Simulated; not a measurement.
# N2CLi2, PBE: a self-consistent calculation at fixed positions

Program: an electronic-structure code (development build), plane waves with its own PAW datasets. The cell is strained, with displaced atoms. It was generated, and needn't be a real material.

## Input

Lengths are in Å, energies in eV and positions fractional. Keys for the starting density, mixing and convergence are left out.

```yaml
crystal:
  lattice:
    - [0.062142, 3.831188, -0.120183]
    - [3.77118, 0.062142, 0.019186]
    - [1.894109, 2.087938, -4.491113]
  atoms:
    - { symbol: "N", position: [0.096228, 0.143401, 0.702149] }
    - { symbol: "N", position: [0.832437, 0.85214, 0.266834] }
    - { symbol: C, position: [0.045829, 0.014776, 0.017196] }
    - { symbol: Li, position: [0.738133, 0.273873, 0.523226] }
    - { symbol: Li, position: [0.278646, 0.760268, 0.48914] }
kpoints:
  mp_grid: { grid: [5, 5, 4], shift: [0.0, 0.5, 0.5] }
magnetization:
  spin_polarized: false
scf:
  occupations: { method: fermi_dirac }
  lower_state_search: "off"
hamiltonian:
  pseudopotentials: { kind: paw }
  xc: pbe
basis:
  ecutwfc: 420
```

## Result

- Free energy: -1429.3697 eV per cell, -285.8739 eV per atom (its zero depends on the PAW datasets)
- Energy extrapolated to zero smearing: -1429.3697 eV per cell
- Valence electrons: 20
- k-points at the start of the run: 50
- Spin: not polarised

Electrons near each atom are the smooth valence density's integral over a sphere (radii in Å: N 1.02, C 1.06, Li 1.40). The spheres may overlap, only waves up to 11 Å⁻¹ are summed, and the values aren't ionic charges.

| Atom | Electrons |
|---|---|
| N 1 | 4.90 |
| N 2 | 5.48 |
| C 3 | 4.86 |
| Li 4 | 3.17 |
| Li 5 | 3.24 |

Long-wave Fourier components of the smooth valence density, as the integral over the cell of the density times exp(-iG·r), in electrons:

| h k l | d, Å | Re | Im |
|---|---|---|---|
| 0 0 1 | 4.434 | -3.38 | -0.15 |
| 1 0 1 | 3.595 | 6.83 | 0.57 |
| 0 1 0 | 3.484 | 6.97 | -0.14 |
| 0 1 1 | 3.454 | 7.98 | 0.01 |
| 1 0 0 | 3.433 | 6.87 | 0.50 |
| 1 1 1 | 2.730 | 4.24 | 1.89 |
| 1 -1 0 | 2.641 | 4.32 | 0.71 |
| 1 0 2 | 2.414 | -3.06 | -3.00 |
| 1 1 2 | 2.364 | 3.30 | -2.25 |
| 0 1 -1 | 2.339 | -3.44 | 0.53 |
| 1 -1 1 | 2.323 | 3.26 | -0.97 |
| 0 1 2 | 2.313 | -3.92 | -1.35 |
| 1 1 0 | 2.288 | 3.65 | -1.09 |
| 1 0 -1 | 2.270 | -2.11 | -0.68 |

This state isn't known to be the ground state.
